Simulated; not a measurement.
# PC2H4, r2SCAN: a self-consistent calculation at fixed positions

Program: an electronic-structure code (development build), plane waves with its own PAW datasets. The system is an isolated atom, molecule or cluster in a periodic box.

## Input

Lengths are in Å, energies in eV and positions fractional. Keys for the starting density, mixing and convergence are left out.

```yaml
crystal:
  lattice:
    - [9.095729, 0.0, 0.0]
    - [0.0, 11.302949, 0.0]
    - [0.0, 0.0, 11.309396]
  atoms:
    - { symbol: P, position: [0.427668722, 0.605584367, 0.582384925] }
    - { symbol: C, position: [0.450721238, 0.544157946, 0.437824321] }
    - { symbol: C, position: [0.465101358, 0.430611246, 0.420099384], spin: 1.0 }
    - { symbol: H, position: [0.572331278, 0.629333749, 0.600935026] }
    - { symbol: H, position: [0.428511015, 0.496015433, 0.64031294] }
    - { symbol: H, position: [0.446347034, 0.603960098, 0.35968706] }
    - { symbol: H, position: [0.465745286, 0.370666251, 0.486701312] }
kpoints:
  mp_grid: { grid: [1, 1, 1], shift: [0.0, 0.0, 0.0] }
magnetization:
  spin_polarized: true
scf:
  occupations: { method: fermi_dirac }
hamiltonian:
  pseudopotentials: { kind: paw }
  xc: r2scan
basis:
  ecutwfc: 500
```

## Result

- Free energy: -1322.9420 eV per cell, -188.9917 eV per atom (its zero depends on the PAW datasets)
- Energy extrapolated to zero smearing: -1322.9420 eV per cell
- Valence electrons: 17
- k-points at the start of the run: 1
- Spin: collinear
- Total spin moment of the cell: about 1.0 μB

Electrons near each atom are the smooth valence density's integral over a sphere (radii in Å: P 1.39, C 1.06, H 0.66). The spheres may overlap, only waves up to 11 Å⁻¹ are summed, and the values aren't ionic charges. The spin moments are the program's own, from other spheres that don't overlap.

| Atom | Electrons | Spin moment, μB |
|---|---|---|
| P 1 | 5.27 | 0.01 |
| C 2 | 4.58 | -0.02 |
| C 3 | 4.30 | 0.16 |
| H 4 | 0.80 | -0.01 |
| H 5 | 0.76 | 0.00 |
| H 6 | 0.84 | 0.02 |
| H 7 | 0.96 | 0.02 |

Long-wave Fourier components of the smooth valence density, as its integral over the cell times exp(-iG·r), in electrons:

| h k l | d, Å | Re | Im |
|---|---|---|---|
| 0 0 1 | 11.309 | -13.9 | -0.56 |
| 0 1 0 | 11.303 | -13.9 | 2.85 |
| 1 0 0 | 9.096 | -14.7 | -4.47 |
| 0 1 1 | 7.995 | 9.64 | -1.26 |
| 0 1 -1 | 7.995 | 13.2 | -2.99 |
| 1 0 1 | 7.088 | 12.1 | 4.45 |
| 1 0 -1 | 7.088 | 12.2 | 2.82 |
| 1 1 0 | 7.086 | 13.0 | 1.52 |
| 1 -1 0 | 7.086 | 11.2 | 5.86 |
| 1 1 1 | 6.005 | -9.12 | -2.08 |
| 1 1 -1 | 6.005 | -12.2 | -0.73 |
| 1 -1 1 | 6.005 | -10.6 | -5.92 |
| 1 -1 -1 | 6.005 | -7.96 | -3.27 |
| 0 0 2 | 5.655 | 6.95 | 1.41 |

This state isn't known to be the ground state.
